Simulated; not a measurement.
# Nb6C5P, PBE: a self-consistent calculation at fixed positions

Program: an electronic-structure code (development build), plane waves with its own PAW datasets. The cell is a crystal's, with a point defect. It was generated, and needn't be a real material.

## Input

Lengths are in Å, energies in eV and positions fractional. Keys for the starting density, mixing and convergence are left out.

```yaml
crystal:
  lattice:
    - [5.625094, 0.047634, -0.068878]
    - [2.771292, -4.981708, 0.032578]
    - [1.93986, 0.088832, -5.551518]
  atoms:
    - { symbol: Nb, position: [0.986902, 0.58751, 0.26251] }
    - { symbol: Nb, position: [0.436547, 0.667492, 0.709719] }
    - { symbol: Nb, position: [0.074316, 0.375489, 0.744789] }
    - { symbol: Nb, position: [0.503233, 0.339197, 0.28692] }
    - { symbol: C, position: [0.160087, 0.678645, 0.456607] }
    - { symbol: C, position: [0.890111, 0.300421, 0.465145] }
    - { symbol: C, position: [0.377443, 0.306913, 0.040285] }
    - { symbol: C, position: [0.674338, 0.666756, 0.93344] }
    - { symbol: Nb, position: [0.171132, 0.031197, 0.227977] }
    - { symbol: Nb, position: [0.712502, 0.954569, 0.762596] }
    - { symbol: C, position: [0.440666, 0.991563, 0.515668] }
    - { symbol: P, position: [0.962446, 0.031319, 0.968551] }
kpoints:
  mp_grid: { grid: [4, 4, 3], shift: [0.5, 0.5, 0.5] }
magnetization:
  spin_polarized: false
scf:
  occupations: { method: fermi_dirac, width: 0.0162 }
  lower_state_search: "off"
hamiltonian:
  pseudopotentials: { kind: paw }
  xc: pbe
total_charge: 1
basis:
  ecutwfc: 420
```

## Result

- Free energy: -29338.9630 eV per cell, -2444.9136 eV per atom (its zero depends on the PAW datasets)
- Energy extrapolated to zero smearing: -29338.9606 eV per cell
- Valence electrons: 102
- k-points at the start of the run: 24
- Spin: not polarised

Electrons near each atom are the smooth valence density's integral over a sphere (radii in Å: Nb 1.40, C 1.06, P 1.39). The spheres may overlap, only waves up to 11 Å⁻¹ are summed, and the values aren't ionic charges.

| Atom | Electrons |
|---|---|
| Nb 1 | 11.86 |
| Nb 2 | 11.46 |
| Nb 3 | 11.54 |
| Nb 4 | 11.91 |
| C 5 | 4.03 |
| C 6 | 3.97 |
| C 7 | 4.02 |
| C 8 | 4.04 |
| Nb 9 | 11.84 |
| Nb 10 | 11.75 |
| C 11 | 3.74 |
| P 12 | 5.32 |

Long-wave Fourier components of the smooth valence density, as its integral over the cell times exp(-iG·r), in electrons:

| h k l | d, Å | Re | Im |
|---|---|---|---|
| 0 0 1 | 5.526 | -3.92 | -0.07 |
| 0 1 0 | 5.004 | -5.06 | -1.69 |
| 1 0 0 | 4.688 | 2.76 | -6.75 |
| 1 1 0 | 4.662 | -6.64 | 1.48 |
| 1 0 1 | 4.306 | -8.43 | -3.94 |
| 1 1 1 | 4.212 | 3.57 | -5.52 |
| 0 1 -1 | 3.759 | 13.4 | -3.65 |
| 0 1 1 | 3.662 | -5.12 | 1.17 |
| 1 1 -1 | 3.144 | -5.96 | 5.80 |
| 1 0 -1 | 3.123 | 9.26 | 8.47 |
| 1 -1 0 | 2.830 | 0.80 | 4.60 |
| 1 2 0 | 2.812 | 5.47 | -2.56 |
| 1 0 2 | 2.796 | -8.95 | 4.77 |
| 2 1 1 | 2.783 | -3.97 | -4.77 |

This state isn't known to be the ground state.
